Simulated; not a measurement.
# Na, PBEsol: a self-consistent calculation at fixed positions

Program: an electronic-structure code (development build), plane waves with its own PAW datasets. The system is an isolated atom, molecule or cluster in a periodic box.

## Input

Lengths are in Å, energies in eV and positions fractional. Keys for the starting density, mixing and convergence are left out.

```yaml
crystal:
  lattice:
    - [8.551742, 0.0, 0.0]
    - [0.0, 11.05913, 0.0]
    - [0.0, 0.0, 8.523113]
  atoms:
    - { symbol: Na, position: [0.741502, 0.83605, 0.278586] }
kpoints:
  mp_grid: { grid: [1, 1, 1], shift: [0.0, 0.0, 0.0] }
magnetization:
  spin_polarized: false
scf:
  occupations: { method: fermi_dirac }
  lower_state_search: "off"
hamiltonian:
  pseudopotentials: { kind: paw }
  xc: pbesol
basis:
  ecutwfc: 420
```

## Result

- Free energy: -1474.7079 eV per cell, -1474.7079 eV per atom (its zero depends on the PAW datasets)
- Energy extrapolated to zero smearing: -1474.6386 eV per cell
- Valence electrons: 9
- k-points at the start of the run: 1
- Spin: not polarised

Electrons near each atom are the smooth valence density's integral over a sphere (radii in Å: Na 1.40). The spheres may overlap, only waves up to 11 Å⁻¹ are summed, and the values aren't ionic charges.

| Atom | Electrons |
|---|---|
| Na 1 | 8.14 |

Long-wave Fourier components of the smooth valence density, as its integral over the cell times exp(-iG·r), in electrons:

| h k l | d, Å | Re | Im |
|---|---|---|---|
| 0 1 0 | 11.059 | 4.44 | 7.39 |
| 1 0 0 | 8.552 | -0.45 | 8.36 |
| 0 0 1 | 8.523 | -1.49 | -8.23 |
| 1 1 0 | 6.765 | -7.18 | 3.80 |
| 1 -1 0 | 6.765 | 6.73 | 4.55 |
| 0 1 1 | 6.751 | 6.10 | -5.36 |
| 0 1 -1 | 6.751 | -7.60 | 2.87 |
| 1 0 1 | 6.037 | 7.90 | -1.00 |
| 1 0 -1 | 6.037 | -7.74 | -1.84 |
| 0 2 0 | 5.530 | -3.70 | 6.95 |
| 1 1 1 | 5.299 | 4.81 | 6.11 |
| 1 1 -1 | 5.299 | -2.35 | -7.41 |
| 1 -1 1 | 5.299 | 3.13 | -7.12 |
| 1 -1 -1 | 5.299 | -5.43 | 5.56 |

This state isn't known to be the ground state.
